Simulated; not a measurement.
# La3Mg3Tl3, PBE: a self-consistent calculation at fixed positions

Program: an electronic-structure code (development build), plane waves with its own PAW datasets. The cell is strained, with displaced atoms. It was generated, and needn't be a real material.

## Input

Lengths are in Å, energies in eV and positions fractional. Keys for the starting density, mixing and convergence are left out.

```yaml
crystal:
  lattice:
    - [7.758276, -0.015447, -0.007318]
    - [-3.892516, 6.797304, -0.168946]
    - [-0.004476, -0.121896, 4.819015]
  atoms:
    - { symbol: La, position: [0.455884, 0.992491, 0.001054] }
    - { symbol: La, position: [0.555014, 0.552009, 0.986016] }
    - { symbol: La, position: [0.954695, 0.441991, 0.058045] }
    - { symbol: Mg, position: [0.731369, 0.988609, 0.474298] }
    - { symbol: Mg, position: [0.253787, 0.26315, 0.541457] }
    - { symbol: Mg, position: [0.987576, 0.713449, 0.529588] }
    - { symbol: Tl, position: [0.043625, 0.00463, 0.985947] }
    - { symbol: Tl, position: [0.633502, 0.282351, 0.573024] }
    - { symbol: Tl, position: [0.310672, 0.659454, 0.504764] }
kpoints:
  mp_grid: { grid: [3, 3, 4], shift: [0.0, 0.0, 0.0] }
magnetization:
  spin_polarized: false
scf:
  occupations: { method: fermi_dirac, width: 0.0253 }
  lower_state_search: "off"
hamiltonian:
  pseudopotentials: { kind: paw }
  xc: pbe
basis:
  ecutwfc: 420
```

## Result

- Free energy: -58855.5212 eV per cell, -6539.5024 eV per atom (its zero depends on the PAW datasets)
- Energy extrapolated to zero smearing: -58855.5186 eV per cell
- Valence electrons: 102
- k-points at the start of the run: 19
- Spin: not polarised

Electrons near each atom are the smooth valence density's integral over a sphere (radii in Å: La 1.40, Mg 1.40, Tl 1.40). The spheres may overlap, only waves up to 11 Å⁻¹ are summed, and the values aren't ionic charges.

| Atom | Electrons |
|---|---|
| La 1 | 8.27 |
| La 2 | 8.21 |
| La 3 | 8.24 |
| Mg 4 | 8.92 |
| Mg 5 | 8.93 |
| Mg 6 | 8.98 |
| Tl 7 | 11.34 |
| Tl 8 | 11.59 |
| Tl 9 | 11.50 |

Long-wave Fourier components of the smooth valence density, as its integral over the cell times exp(-iG·r), in electrons:

| h k l | d, Å | Re | Im |
|---|---|---|---|
| 0 1 0 | 6.783 | 1.47 | -1.33 |
| 1 -1 0 | 6.746 | -3.55 | -3.48 |
| 1 0 0 | 6.723 | -1.34 | -1.50 |
| 0 0 1 | 4.814 | -13.0 | 6.04 |
| 0 1 -1 | 4.023 | 1.69 | 0.22 |
| 1 0 -1 | 3.965 | 3.51 | 4.04 |
| 1 -1 1 | 3.963 | 13.0 | -1.75 |
| 1 -2 0 | 3.914 | 11.3 | 8.29 |
| 1 1 0 | 3.900 | 7.47 | 10.8 |
| 2 -1 0 | 3.879 | 10.9 | -14.8 |
| 1 -1 -1 | 3.876 | 1.10 | -7.21 |
| 1 0 1 | 3.865 | 5.64 | -1.76 |
| 0 1 1 | 3.835 | 8.41 | -0.83 |
| 0 2 0 | 3.392 | 2.84 | -4.77 |

This state isn't known to be the ground state.
